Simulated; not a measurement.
# Sb2Te4SnH, r2SCAN: a self-consistent calculation at fixed positions

Program: an electronic-structure code (development build), plane waves with its own PAW datasets. The cell is a crystal's, with a point defect. It was generated, and needn't be a real material.

## Input

Lengths are in Å, energies in eV and positions fractional. Keys for the starting density, mixing and convergence are left out.

```yaml
crystal:
  lattice:
    - [4.320968, -0.025722, 0.005234]
    - [-2.182759, 3.749608, 0.013019]
    - [-2.15103, 1.316672, 13.884187]
  atoms:
    - { symbol: Sb, position: [0.396446, 0.567456, 0.295224] }
    - { symbol: Sb, position: [0.54884, 0.462488, 0.708873] }
    - { symbol: Te, position: [0.160696, 0.871726, 0.438946] }
    - { symbol: Te, position: [0.815212, 0.123512, 0.559197] }
    - { symbol: Sn, position: [0.008199, 0.995541, 0.997741] }
    - { symbol: Te, position: [0.272268, 0.700898, 0.847612] }
    - { symbol: Te, position: [0.702133, 0.299447, 0.148945] }
    - { symbol: H, position: [0.702553, 0.387641, 0.931351] }
kpoints:
  mp_grid: { grid: [5, 5, 2], shift: [0.0, 0.0, 0.5] }
magnetization:
  spin_polarized: false
scf:
  occupations: { method: fermi_dirac }
  lower_state_search: "off"
hamiltonian:
  pseudopotentials: { kind: paw }
  xc: r2scan
basis:
  ecutwfc: 500
```

## Result

- Free energy: -47030.0941 eV per cell, -5878.7618 eV per atom (its zero depends on the PAW datasets)
- Energy extrapolated to zero smearing: -47030.0314 eV per cell
- Valence electrons: 109
- k-points at the start of the run: 25
- Spin: not polarised

Electrons near each atom are the smooth valence density's integral over a sphere (radii in Å: Sb 1.40, Te 1.40, Sn 1.40, H 0.66). The spheres may overlap, only waves up to 11 Å⁻¹ are summed, and the values aren't ionic charges.

| Atom | Electrons |
|---|---|
| Sb 1 | 12.86 |
| Sb 2 | 12.88 |
| Te 3 | 14.05 |
| Te 4 | 14.06 |
| Sn 5 | 11.99 |
| Te 6 | 14.01 |
| Te 7 | 14.02 |
| H 8 | 0.54 |

Long-wave Fourier components of the smooth valence density, as its integral over the cell times exp(-iG·r), in electrons:

| h k l | d, Å | Re | Im |
|---|---|---|---|
| 0 0 1 | 13.881 | -4.05 | 0.72 |
| 0 0 2 | 6.941 | 1.85 | 1.66 |
| 0 0 3 | 4.627 | -6.46 | -0.31 |
| 1 -1 -1 | 3.745 | 3.22 | -5.82 |
| 0 1 0 | 3.719 | -1.76 | 1.74 |
| 1 0 0 | 3.709 | -3.31 | -2.38 |
| 1 -1 0 | 3.699 | -2.68 | 0.27 |
| 0 1 1 | 3.683 | -8.75 | -1.96 |
| 1 0 -1 | 3.659 | 0.75 | 1.18 |
| 1 -1 -2 | 3.539 | 1.71 | -2.43 |
| 1 0 1 | 3.511 | 2.56 | -0.41 |
| 0 1 -1 | 3.507 | 0.41 | -0.36 |
| 0 0 4 | 3.470 | 2.40 | 0.12 |
| 1 -1 1 | 3.424 | -1.87 | -0.72 |

This state isn't known to be the ground state.
